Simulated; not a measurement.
# CuO2Ca2Cl2, PBE +U with spin-orbit coupling: a self-consistent calculation at fixed positions

Program: an electronic-structure code (development build), plane waves with its own PAW datasets. The cell is strained, with displaced atoms. It was generated, and needn't be a real material.

## Input

Lengths are in Å, energies in eV and positions fractional. Keys for the starting density, mixing and convergence are left out.

```yaml
crystal:
  lattice:
    - [0.050687, 3.938937, 0.011023]
    - [3.925785, 0.050687, 0.007128]
    - [1.97443, 1.973462, -7.726329]
  atoms:
    - { symbol: Cu, position: [0.008966, 0.973359, 0.992066], spin: 1, spin_axis: [0.24034, 0.24022, -0.94049] }
    - { symbol: O, position: [0.441002, 0.017674, 0.012884] }
    - { symbol: O, position: [0.038194, 0.49219, 0.956475] }
    - { symbol: Ca, position: [0.422376, 0.419713, 0.198146] }
    - { symbol: Ca, position: [0.58429, 0.58354, 0.799628] }
    - { symbol: Cl, position: [0.204499, 0.166361, 0.611857] }
    - { symbol: Cl, position: [0.863191, 0.831047, 0.39706] }
kpoints:
  mp_grid: { grid: [5, 5, 3], shift: [0.5, 0.0, 0.0] }
magnetization:
  noncollinear: true
  spin_orbit: true
scf:
  occupations: { method: fermi_dirac }
hamiltonian:
  pseudopotentials: { kind: paw_fr }
  xc: pbe
  hubbard:
    projectors: all-electron-ortho-atomic
    sites: [{ species: Cu, l: d, u_eff: 1.8 }]
total_charge: 1
basis:
  ecutwfc: 420
```

## Result

- Free energy: -13567.2095 eV per cell, -1938.1728 eV per atom (its zero depends on the PAW datasets)
- Energy extrapolated to zero smearing: -13567.1337 eV per cell
- Valence electrons: 64
- k-points at the start of the run: 75
- Spin: spinor wavefunctions, with every site's spin moment under 0.01 μB

Electrons near each atom are the smooth valence density's integral over a sphere (radii in Å: Cu 1.40, O 0.95, Ca 1.40, Cl 1.28). The spheres may overlap, only waves up to 11 Å⁻¹ are summed, and the values aren't ionic charges.

| Atom | Electrons |
|---|---|
| Cu 1 | 19.03 |
| O 2 | 5.64 |
| O 3 | 5.61 |
| Ca 4 | 8.32 |
| Ca 5 | 8.46 |
| Cl 6 | 6.06 |
| Cl 7 | 6.07 |

Eigenvalues of the Hubbard occupation matrices (spin and orbital together):

- Cu 1 3d: 0.73 0.73 0.97 0.97 0.99 0.99 0.99 0.99 1.00 1.00

Long-wave Fourier components of the smooth valence density, as its integral over the cell times exp(-iG·r), in electrons:

| h k l | d, Å | Re | Im |
|---|---|---|---|
| 0 0 1 | 7.735 | 24.9 | 2.35 |
| 0 0 2 | 3.868 | 16.4 | 3.17 |
| 1 0 0 | 3.821 | 8.61 | -4.65 |
| 1 0 1 | 3.811 | 7.73 | -1.67 |
| 0 1 0 | 3.807 | 8.47 | 2.02 |
| 0 1 1 | 3.801 | 7.16 | 0.76 |
| 1 0 -1 | 3.138 | 9.85 | -4.64 |
| 0 1 -1 | 3.128 | 9.99 | 2.42 |
| 1 0 2 | 3.122 | 13.8 | 2.55 |
| 0 1 2 | 3.118 | 13.9 | 0.24 |
| 1 1 1 | 2.816 | 21.5 | -0.49 |
| 1 -1 0 | 2.745 | 22.0 | -5.28 |
| 1 1 0 | 2.652 | 7.91 | 1.67 |
| 1 1 2 | 2.641 | 1.13 | 2.40 |

This state isn't known to be the ground state.
